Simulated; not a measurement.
# Au3Sn3Tb3, PBE: a self-consistent calculation at fixed positions

Program: an electronic-structure code (development build), plane waves with its own PAW datasets. The cell is a known structure type with other elements put in, then strained and with its atoms displaced. It was generated, and needn't be a real material.

## Input

Lengths are in Å, energies in eV and positions fractional. Keys for the starting density, mixing and convergence are left out.

```yaml
crystal:
  lattice:
    - [2.480708, 4.460968, 0.060829]
    - [-2.383265, 4.404709, 0.02625]
    - [0.078458, 0.114074, 11.227425]
  atoms:
    - { symbol: Au, position: [0.296109, 0.304553, 0.206238] }
    - { symbol: Au, position: [0.29929, 0.343822, 0.844255] }
    - { symbol: Sn, position: [0.304654, 0.358729, 0.503774] }
    - { symbol: Tb, position: [0.994927, 0.054363, 0.345157] }
    - { symbol: Tb, position: [0.998849, 0.024346, 0.662235] }
    - { symbol: Tb, position: [0.038569, 0.936609, 0.003978] }
    - { symbol: Au, position: [0.636587, 0.649156, 0.524702] }
    - { symbol: Sn, position: [0.574566, 0.689878, 0.135858] }
    - { symbol: Sn, position: [0.669783, 0.639145, 0.871766] }
kpoints:
  mp_grid: { grid: [4, 4, 2], shift: [0.5, 0.0, 0.0] }
magnetization:
  spin_polarized: false
scf:
  occupations: { method: fermi_dirac }
  lower_state_search: "off"
hamiltonian:
  pseudopotentials: { kind: paw }
  xc: pbe
basis:
  ecutwfc: 420
```

## Result

- Free energy: -87342.3344 eV per cell, -9704.7038 eV per atom (its zero depends on the PAW datasets)
- Energy extrapolated to zero smearing: -87341.0270 eV per cell
- Valence electrons: 156
- k-points at the start of the run: 16
- Spin: not polarised

Electrons near each atom are the smooth valence density's integral over a sphere (radii in Å: Au 1.40, Sn 1.40, Tb 1.40). The spheres may overlap, only waves up to 11 Å⁻¹ are summed, and the values aren't ionic charges.

| Atom | Electrons |
|---|---|
| Au 1 | 17.79 |
| Au 2 | 17.79 |
| Sn 3 | 12.26 |
| Tb 4 | 16.80 |
| Tb 5 | 16.78 |
| Tb 6 | 16.90 |
| Au 7 | 17.83 |
| Sn 8 | 12.33 |
| Sn 9 | 12.29 |

Long-wave Fourier components of the smooth valence density, as its integral over the cell times exp(-iG·r), in electrons:

| h k l | d, Å | Re | Im |
|---|---|---|---|
| 0 0 1 | 11.225 | 0.21 | 0.27 |
| 0 0 2 | 5.612 | 7.99 | 0.95 |
| 1 1 0 | 4.431 | 7.62 | -9.73 |
| 1 0 0 | 4.304 | 6.45 | -16.2 |
| 0 1 0 | 4.224 | 1.90 | -6.19 |
| 1 1 1 | 4.150 | -5.62 | 8.08 |
| 1 1 -1 | 4.094 | -2.07 | 4.73 |
| 1 0 1 | 4.048 | -7.95 | -5.24 |
| 1 0 -1 | 3.990 | 4.29 | -9.29 |
| 0 1 -1 | 3.956 | 5.46 | 11.4 |
| 0 1 1 | 3.950 | -4.83 | 1.94 |
| 0 0 3 | 3.742 | -20.9 | 17.4 |
| 1 1 2 | 3.512 | -0.11 | -13.2 |
| 1 0 2 | 3.452 | -0.06 | 16.6 |

This state isn't known to be the ground state.
